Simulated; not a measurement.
# Ca4Pd12O16, a composed functional: a self-consistent calculation at fixed positions

Program: an electronic-structure code (development build), plane waves with its own PAW datasets. The cell is a crystal's, with a point defect. It was generated, and needn't be a real material.

## Input

Lengths are in Å, energies in eV and positions fractional. Keys for the starting density, mixing and convergence are left out.

```yaml
crystal:
  lattice:
    - [11.865017, -0.211584, -0.022891]
    - [-0.105792, 5.737119, -0.044866]
    - [-0.011445, -0.044866, 5.828746]
  atoms:
    - { symbol: Ca, position: [0.011592, 0.989732, 0.988104] }
    - { symbol: Ca, position: [0.504233, 0.017308, 0.980402] }
    - { symbol: Ca, position: [0.262169, 0.513159, 0.477994] }
    - { symbol: Pd, position: [0.739979, 0.44821, 0.466796] }
    - { symbol: Pd, position: [0.121548, 0.976951, 0.473919] }
    - { symbol: Ca, position: [0.605619, 0.033808, 0.525613] }
    - { symbol: Pd, position: [0.263871, 0.755764, 0.009922] }
    - { symbol: Pd, position: [0.752135, 0.786583, 0.981596] }
    - { symbol: Pd, position: [0.365861, 0.071559, 0.524968] }
    - { symbol: Pd, position: [0.863061, 0.005923, 0.499623] }
    - { symbol: Pd, position: [0.240829, 0.23677, 0.001339] }
    - { symbol: Pd, position: [0.776828, 0.236601, 0.996421] }
    - { symbol: Pd, position: [0.000645, 0.480942, 0.8084] }
    - { symbol: Pd, position: [0.491612, 0.493818, 0.748772] }
    - { symbol: Pd, position: [0.012034, 0.496126, 0.274086] }
    - { symbol: Pd, position: [0.497053, 0.456318, 0.287217] }
    - { symbol: O, position: [0.160071, 0.30187, 0.266371] }
    - { symbol: O, position: [0.624536, 0.276527, 0.227897] }
    - { symbol: O, position: [0.125077, 0.732203, 0.794228] }
    - { symbol: O, position: [0.601104, 0.789211, 0.760937] }
    - { symbol: O, position: [0.393287, 0.781539, 0.198606] }
    - { symbol: O, position: [0.874589, 0.759458, 0.281404] }
    - { symbol: O, position: [0.373872, 0.238748, 0.77356] }
    - { symbol: O, position: [0.862947, 0.256947, 0.747606] }
    - { symbol: O, position: [0.373327, 0.782165, 0.74785] }
    - { symbol: O, position: [0.865564, 0.690846, 0.736111] }
    - { symbol: O, position: [0.376975, 0.247523, 0.240391] }
    - { symbol: O, position: [0.883958, 0.246301, 0.296139] }
    - { symbol: O, position: [0.122497, 0.25201, 0.776531] }
    - { symbol: O, position: [0.642138, 0.290259, 0.767898] }
    - { symbol: O, position: [0.133199, 0.741545, 0.232484] }
    - { symbol: O, position: [0.627922, 0.710057, 0.282961] }
kpoints:
  mp_grid: { grid: [2, 3, 3], shift: [0.0, 0.5, 0.0] }
magnetization:
  spin_polarized: false
scf:
  occupations: { method: fermi_dirac }
  lower_state_search: "off"
hamiltonian:
  pseudopotentials: { kind: paw }
  xc: { exchange: { rpw86: 0.48, rpbe: 0.52 }, correlation: lyp }
basis:
  ecutwfc: 420
```

## Result

- Free energy: -100397.4447 eV per cell, -3137.4201 eV per atom (its zero depends on the PAW datasets)
- Energy extrapolated to zero smearing: -100397.1975 eV per cell
- Valence electrons: 352
- k-points at the start of the run: 10
- Spin: not polarised

Electrons near each atom are the smooth valence density's integral over a sphere (radii in Å: Ca 1.40, Pd 1.40, O 0.95). The spheres may overlap, only waves up to 11 Å⁻¹ are summed, and the values aren't ionic charges.

| Atom | Electrons |
|---|---|
| Ca 1 | 8.55 |
| Ca 2 | 8.76 |
| Ca 3 | 8.68 |
| Pd 4 | 17.04 |
| Pd 5 | 17.28 |
| Ca 6 | 9.16 |
| Pd 7 | 17.77 |
| Pd 8 | 17.17 |
| Pd 9 | 18.05 |
| Pd 10 | 17.84 |
| Pd 11 | 17.85 |
| Pd 12 | 17.72 |
| Pd 13 | 17.55 |
| Pd 14 | 17.39 |
| Pd 15 | 17.40 |
| Pd 16 | 17.86 |
| O 17 | 5.74 |
| O 18 | 5.71 |
| O 19 | 5.64 |
| O 20 | 5.71 |
| O 21 | 5.66 |
| O 22 | 5.61 |
| O 23 | 5.90 |
| O 24 | 5.79 |
| O 25 | 5.65 |
| O 26 | 5.57 |
| O 27 | 5.81 |
| O 28 | 5.72 |
| O 29 | 5.71 |
| O 30 | 5.65 |
| O 31 | 5.75 |
| O 32 | 5.55 |

Long-wave Fourier components of the smooth valence density, as its integral over the cell times exp(-iG·r), in electrons:

| h k l | d, Å | Re | Im |
|---|---|---|---|
| 1 0 0 | 11.859 | 3.57 | -1.56 |
| 2 0 0 | 5.929 | -10.2 | 11.8 |
| 0 0 1 | 5.828 | 2.88 | -0.48 |
| 0 1 0 | 5.734 | -12.9 | -19.1 |
| 1 0 -1 | 5.240 | 6.47 | -2.54 |
| 1 -1 0 | 5.237 | -0.21 | -15.0 |
| 1 0 1 | 5.222 | -0.54 | -12.4 |
| 1 1 0 | 5.090 | 7.40 | -3.25 |
| 2 -1 0 | 4.199 | -34.6 | 9.43 |
| 2 0 -1 | 4.165 | -12.3 | -9.04 |
| 2 0 1 | 4.148 | -25.7 | -0.87 |
| 0 1 -1 | 4.120 | -4.97 | 2.33 |
| 0 1 1 | 4.056 | -7.60 | 17.1 |
| 2 1 0 | 4.049 | -18.5 | 12.6 |

This state isn't known to be the ground state.
